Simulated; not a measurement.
# Sc, PBE: a self-consistent calculation at fixed positions

Program: an electronic-structure code (development build), plane waves with its own PAW datasets. The system is an isolated atom, molecule or cluster in a periodic box.

## Input

Lengths are in Å, energies in eV and positions fractional. Keys for the starting density, mixing and convergence are left out.

```yaml
crystal:
  lattice:
    - [8.161642, 0.0, 0.0]
    - [0.0, 8.161642, 0.0]
    - [0.0, 0.0, 8.161642]
  atoms:
    - { symbol: Sc, position: [0.5, 0.5, 0.5], spin: 1.0 }
kpoints:
  mp_grid: { grid: [1, 1, 1], shift: [0.0, 0.0, 0.0] }
magnetization:
  spin_polarized: true
scf:
  occupations: { method: gaussian, width: 0.1933 }
hamiltonian:
  pseudopotentials: { kind: paw }
  xc: pbe
basis:
  ecutwfc: 420
```

## Result

- Free energy: -2131.8514 eV per cell, -2131.8514 eV per atom (its zero depends on the PAW datasets)
- Energy extrapolated to zero smearing: -2131.8359 eV per cell
- Valence electrons: 11
- k-points at the start of the run: 1 (the crystal's symmetry wasn't imposed)
- Spin: collinear
- Total spin moment of the cell: about 1.0 μB

Electrons near each atom are the smooth valence density's integral over a sphere (radii in Å: Sc 1.40). The spheres may overlap, only waves up to 11 Å⁻¹ are summed, and the values aren't ionic charges. The spin moments are the program's own, from other spheres that don't overlap.

| Atom | Electrons | Spin moment, μB |
|---|---|---|
| Sc 1 | 9.23 | 1.00 |

Long-wave Fourier components of the smooth valence density, as its integral over the cell times exp(-iG·r), in electrons:

| h k l | d, Å | Re | Im |
|---|---|---|---|
| 0 0 1 | 8.162 | -9.81 | 0.00 |
| 0 1 0 | 8.162 | -9.81 | 0.00 |
| 1 0 0 | 8.162 | -9.81 | 0.00 |
| 0 1 1 | 5.771 | 8.91 | 0.00 |
| 0 1 -1 | 5.771 | 8.91 | 0.00 |
| 1 0 1 | 5.771 | 8.94 | 0.00 |
| 1 0 -1 | 5.771 | 8.94 | 0.00 |
| 1 1 0 | 5.771 | 8.94 | 0.00 |
| 1 -1 0 | 5.771 | 8.94 | 0.00 |
| 1 1 1 | 4.712 | -8.23 | 0.00 |
| 1 1 -1 | 4.712 | -8.23 | 0.00 |
| 1 -1 1 | 4.712 | -8.23 | 0.00 |
| 1 -1 -1 | 4.712 | -8.23 | 0.00 |
| 0 0 2 | 4.081 | 7.72 | 0.00 |

This state isn't known to be the ground state.
